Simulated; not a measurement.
# Li2Se, PBE: a self-consistent calculation at fixed positions

Program: an electronic-structure code (development build), plane waves with its own PAW datasets. The cell is strained, with displaced atoms. It was generated, and needn't be a real material.

## Input

Lengths are in Å, energies in eV and positions fractional. Keys for the starting density, mixing and convergence are left out.

```yaml
crystal:
  lattice:
    - [0.05878, 3.131744, 3.12604]
    - [3.13631, 0.096831, 3.087989]
    - [3.18161, 3.138993, 0.05153]
  atoms:
    - { symbol: Li, position: [0.251485, 0.248286, 0.253614] }
    - { symbol: Li, position: [0.780463, 0.762887, 0.732208] }
    - { symbol: Se, position: [0.997033, 0.978938, 0.008085] }
kpoints:
  mp_grid: { grid: [5, 5, 5], shift: [0.0, 0.5, 0.0] }
magnetization:
  spin_polarized: false
scf:
  occupations: { method: fermi_dirac }
  lower_state_search: "off"
hamiltonian:
  pseudopotentials: { kind: paw }
  xc: pbe
basis:
  ecutwfc: 420
```

## Result

- Free energy: -5882.1767 eV per cell, -1960.7256 eV per atom (its zero depends on the PAW datasets)
- Energy extrapolated to zero smearing: -5882.1767 eV per cell
- Valence electrons: 22
- k-points at the start of the run: 63
- Spin: not polarised

Electrons near each atom are the smooth valence density's integral over a sphere (radii in Å: Li 1.40, Se 1.40). The spheres may overlap, only waves up to 11 Å⁻¹ are summed, and the values aren't ionic charges.

| Atom | Electrons |
|---|---|
| Li 1 | 2.63 |
| Li 2 | 2.64 |
| Se 3 | 15.09 |

Long-wave Fourier components of the smooth valence density, as its integral over the cell times exp(-iG·r), in electrons:

| h k l | d, Å | Re | Im |
|---|---|---|---|
| 1 1 1 | 3.658 | 12.0 | 1.27 |
| 0 0 1 | 3.577 | 11.9 | -0.64 |
| 1 0 0 | 3.568 | 12.5 | 0.20 |
| 0 1 0 | 3.509 | 12.1 | 1.59 |
| 0 1 1 | 3.128 | 7.47 | 0.89 |
| 1 0 1 | 3.085 | 7.42 | -0.15 |
| 1 1 0 | 3.080 | 7.35 | 2.19 |
| 1 1 2 | 2.234 | 11.7 | 0.28 |
| 2 1 1 | 2.212 | 11.5 | 0.41 |
| 1 2 1 | 2.199 | 11.3 | 1.55 |
| 1 0 -1 | 2.191 | 11.5 | 0.13 |
| 1 -1 0 | 2.161 | 11.4 | -1.15 |
| 0 1 -1 | 2.149 | 11.2 | 1.26 |
| 1 2 2 | 1.906 | 7.33 | 1.31 |

This state isn't known to be the ground state.
